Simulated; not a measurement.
# I2Ni2Pr, PBEsol: a self-consistent calculation at fixed positions

Program: an electronic-structure code (development build), plane waves with its own PAW datasets. The cell is a known structure type with other elements put in, then strained and with its atoms displaced. It was generated, and needn't be a real material.

## Input

Lengths are in Å, energies in eV and positions fractional. Keys for the starting density, mixing and convergence are left out.

```yaml
crystal:
  lattice:
    - [-0.013548, 4.827247, 0.024281]
    - [4.751374, -0.013548, 0.058688]
    - [2.299069, 2.377954, -5.566108]
  atoms:
    - { symbol: I, position: [0.377041, 0.376846, 0.244371] }
    - { symbol: I, position: [0.630767, 0.641785, 0.718581] }
    - { symbol: Ni, position: [0.264243, 0.777058, 0.488122] }
    - { symbol: Ni, position: [0.762985, 0.245278, 0.50801] }
    - { symbol: Pr, position: [0.010962, 0.020093, 0.987618] }
kpoints:
  mp_grid: { grid: [4, 4, 3], shift: [0.5, 0.5, 0.0] }
magnetization:
  spin_polarized: false
scf:
  occupations: { method: fermi_dirac, width: 0.107 }
  lower_state_search: "off"
hamiltonian:
  pseudopotentials: { kind: paw }
  xc: pbesol
basis:
  ecutwfc: 420
```

## Result

- Free energy: -33314.2208 eV per cell, -6662.8442 eV per atom (its zero depends on the PAW datasets)
- Energy extrapolated to zero smearing: -33313.8716 eV per cell
- Valence electrons: 83
- k-points at the start of the run: 24
- Spin: not polarised

Electrons near each atom are the smooth valence density's integral over a sphere (radii in Å: I 1.40, Ni 1.38, Pr 1.40). The spheres may overlap, only waves up to 11 Å⁻¹ are summed, and the values aren't ionic charges.

| Atom | Electrons |
|---|---|
| I 1 | 15.10 |
| I 2 | 15.12 |
| Ni 3 | 17.36 |
| Ni 4 | 17.37 |
| Pr 5 | 10.34 |

Long-wave Fourier components of the smooth valence density, as its integral over the cell times exp(-iG·r), in electrons:

| h k l | d, Å | Re | Im |
|---|---|---|---|
| 0 0 1 | 5.606 | -25.5 | 0.10 |
| 1 0 0 | 4.450 | -9.93 | -0.14 |
| 1 0 1 | 4.417 | -10.4 | -1.34 |
| 0 1 0 | 4.413 | -6.00 | -0.28 |
| 0 1 1 | 4.335 | -10.5 | -1.34 |
| 1 -1 0 | 3.396 | -0.01 | 1.58 |
| 1 1 1 | 3.376 | 0.07 | 4.11 |
| 0 1 -1 | 2.973 | 16.6 | -3.53 |
| 1 0 -1 | 2.970 | 22.4 | -3.16 |
| 1 0 2 | 2.941 | 24.2 | 3.54 |
| 1 1 0 | 2.924 | 30.7 | -5.12 |
| 1 -1 1 | 2.918 | 29.7 | 0.28 |
| 0 1 2 | 2.902 | 19.7 | 2.83 |
| 1 -1 -1 | 2.891 | 31.2 | -0.76 |

This state isn't known to be the ground state.
